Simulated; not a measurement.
# Al2Ga4Eu4, PBE: a self-consistent calculation at fixed positions

Program: an electronic-structure code (development build), plane waves with its own PAW datasets. The cell is a known structure type with other elements put in, then strained and with its atoms displaced. It was generated, and needn't be a real material.

## Input

Lengths are in Å, energies in eV and positions fractional. Keys for the starting density, mixing and convergence are left out.

```yaml
crystal:
  lattice:
    - [7.1594, 0.046415, 0.069521]
    - [0.046415, 7.43969, 0.118283]
    - [0.043429, 0.07389, 4.419746]
  atoms:
    - { symbol: Al, position: [0.012885, 0.011845, 0.976502] }
    - { symbol: Al, position: [0.495901, 0.520703, 0.018305] }
    - { symbol: Ga, position: [0.380097, 0.884958, 0.933784] }
    - { symbol: Ga, position: [0.116459, 0.364237, 0.031809] }
    - { symbol: Ga, position: [0.621584, 0.120695, 0.00157] }
    - { symbol: Ga, position: [0.846932, 0.622836, 0.037158] }
    - { symbol: Eu, position: [0.198085, 0.675169, 0.503953] }
    - { symbol: Eu, position: [0.315425, 0.162738, 0.487893] }
    - { symbol: Eu, position: [0.847391, 0.307756, 0.425594] }
    - { symbol: Eu, position: [0.656825, 0.850005, 0.467746] }
kpoints:
  mp_grid: { grid: [3, 3, 4], shift: [0.0, 0.0, 0.5] }
magnetization:
  spin_polarized: false
scf:
  occupations: { method: fermi_dirac }
  lower_state_search: "off"
hamiltonian:
  pseudopotentials: { kind: paw }
  xc: pbe
basis:
  ecutwfc: 420
```

## Result

- Free energy: -51250.3442 eV per cell, -5125.0344 eV per atom (its zero depends on the PAW datasets)
- Energy extrapolated to zero smearing: -51248.7096 eV per cell
- Valence electrons: 126
- k-points at the start of the run: 18
- Spin: not polarised

Electrons near each atom are the smooth valence density's integral over a sphere (radii in Å: Al 1.40, Ga 1.40, Eu 1.40). The spheres may overlap, only waves up to 11 Å⁻¹ are summed, and the values aren't ionic charges.

| Atom | Electrons |
|---|---|
| Al 1 | 1.89 |
| Al 2 | 1.88 |
| Ga 3 | 12.28 |
| Ga 4 | 12.18 |
| Ga 5 | 12.14 |
| Ga 6 | 12.04 |
| Eu 7 | 14.73 |
| Eu 8 | 14.81 |
| Eu 9 | 14.83 |
| Eu 10 | 14.81 |

Long-wave Fourier components of the smooth valence density, as its integral over the cell times exp(-iG·r), in electrons:

| h k l | d, Å | Re | Im |
|---|---|---|---|
| 0 1 0 | 7.436 | 5.85 | -2.22 |
| 1 0 0 | 7.158 | -2.52 | -1.50 |
| 1 1 0 | 5.189 | -30.4 | -6.83 |
| 1 -1 0 | 5.126 | -31.2 | 7.04 |
| 0 0 1 | 4.417 | -4.31 | -9.32 |
| 0 1 1 | 3.853 | -9.87 | 4.94 |
| 1 0 1 | 3.792 | 9.41 | -1.18 |
| 0 1 -1 | 3.745 | 3.64 | -7.61 |
| 1 0 -1 | 3.727 | -8.93 | 12.4 |
| 0 2 0 | 3.718 | -21.1 | -1.47 |
| 2 0 0 | 3.579 | -23.8 | 0.93 |
| 1 1 1 | 3.426 | -11.1 | 3.28 |
| 1 -1 -1 | 3.361 | -7.77 | -3.75 |
| 1 -1 1 | 3.332 | -3.09 | -5.79 |

This state isn't known to be the ground state.
